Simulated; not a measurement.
# Al2Te4Bi, a composed functional: a self-consistent calculation at fixed positions

Program: an electronic-structure code (development build), plane waves with its own PAW datasets. The cell is a known structure type with other elements put in, at an estimated volume. It was generated, and needn't be a real material.

## Input

Lengths are in Å, energies in eV and positions fractional. Keys for the starting density, mixing and convergence are left out.

```yaml
crystal:
  lattice:
    - [0.0, 6.008017, 0.0]
    - [6.008017, 0.0, 0.0]
    - [3.004009, 3.004009, -6.059051]
  atoms:
    - { symbol: Al, position: [0.75, 0.25, 0.5] }
    - { symbol: Te, position: [0.375, 0.375, 0.75] }
    - { symbol: Te, position: [0.625, 0.125, 0.25] }
    - { symbol: Te, position: [0.875, 0.875, 0.75] }
    - { symbol: Te, position: [0.125, 0.625, 0.25] }
    - { symbol: Bi, position: [0.0, 0.0, 0.0] }
    - { symbol: Al, position: [0.5, 0.5, 0.0] }
kpoints:
  mp_grid: { grid: [2, 2, 2], shift: [0, 0, 0] }
magnetization:
  spin_polarized: false
scf:
  occupations: { method: fermi_dirac }
hamiltonian:
  pseudopotentials: { kind: paw }
  xc: { exchange: pbe, correlation: pbe, exx: { coeff: 0.195 } }
basis:
  ecutwfc: 420
```

## Result

The hybrid ran on the mesh above. Its free energy and density were then corrected to a 4×4×3 mesh, by adding the change that a PBE run showed between the two meshes.

- Free energy: -41401.6740 eV per cell, -5914.5249 eV per atom (its zero depends on the PAW datasets)
- Valence electrons: 85
- k-points at the start of the run: 4
- Spin: not polarised

Electrons near each atom are the smooth valence density's integral over a sphere (radii in Å: Al 1.40, Te 1.40, Bi 1.40). The spheres may overlap, only waves up to 11 Å⁻¹ are summed, and the values aren't ionic charges.

| Atom | Electrons |
|---|---|
| Al 1 | 2.10 |
| Te 2 | 14.32 |
| Te 3 | 14.31 |
| Te 4 | 14.32 |
| Te 5 | 14.31 |
| Bi 6 | 13.22 |
| Al 7 | 2.11 |

Long-wave Fourier components of the smooth valence density, as its integral over the cell times exp(-iG·r), in electrons:

| h k l | d, Å | Re | Im |
|---|---|---|---|
| 0 0 1 | 6.059 | 12.3 | 0.00 |
| 0 1 0 | 5.383 | 10.1 | -1.66 |
| 0 1 1 | 5.383 | 10.1 | 1.66 |
| 1 0 0 | 5.383 | 10.1 | 1.66 |
| 1 0 1 | 5.383 | 10.1 | -1.66 |
| 1 -1 0 | 4.248 | 10.4 | 0.00 |
| 1 1 1 | 4.248 | 10.4 | 0.00 |
| 1 1 0 | 3.478 | 10.6 | 42.3 |
| 1 1 2 | 3.478 | 10.6 | -42.3 |
| 1 -1 1 | 3.478 | 10.6 | 42.3 |
| 1 -1 -1 | 3.478 | 10.6 | -42.3 |
| 0 1 2 | 3.352 | 8.14 | -0.55 |
| 0 1 -1 | 3.352 | 8.14 | 0.55 |
| 1 0 2 | 3.352 | 8.14 | 0.55 |

This state isn't known to be the ground state.
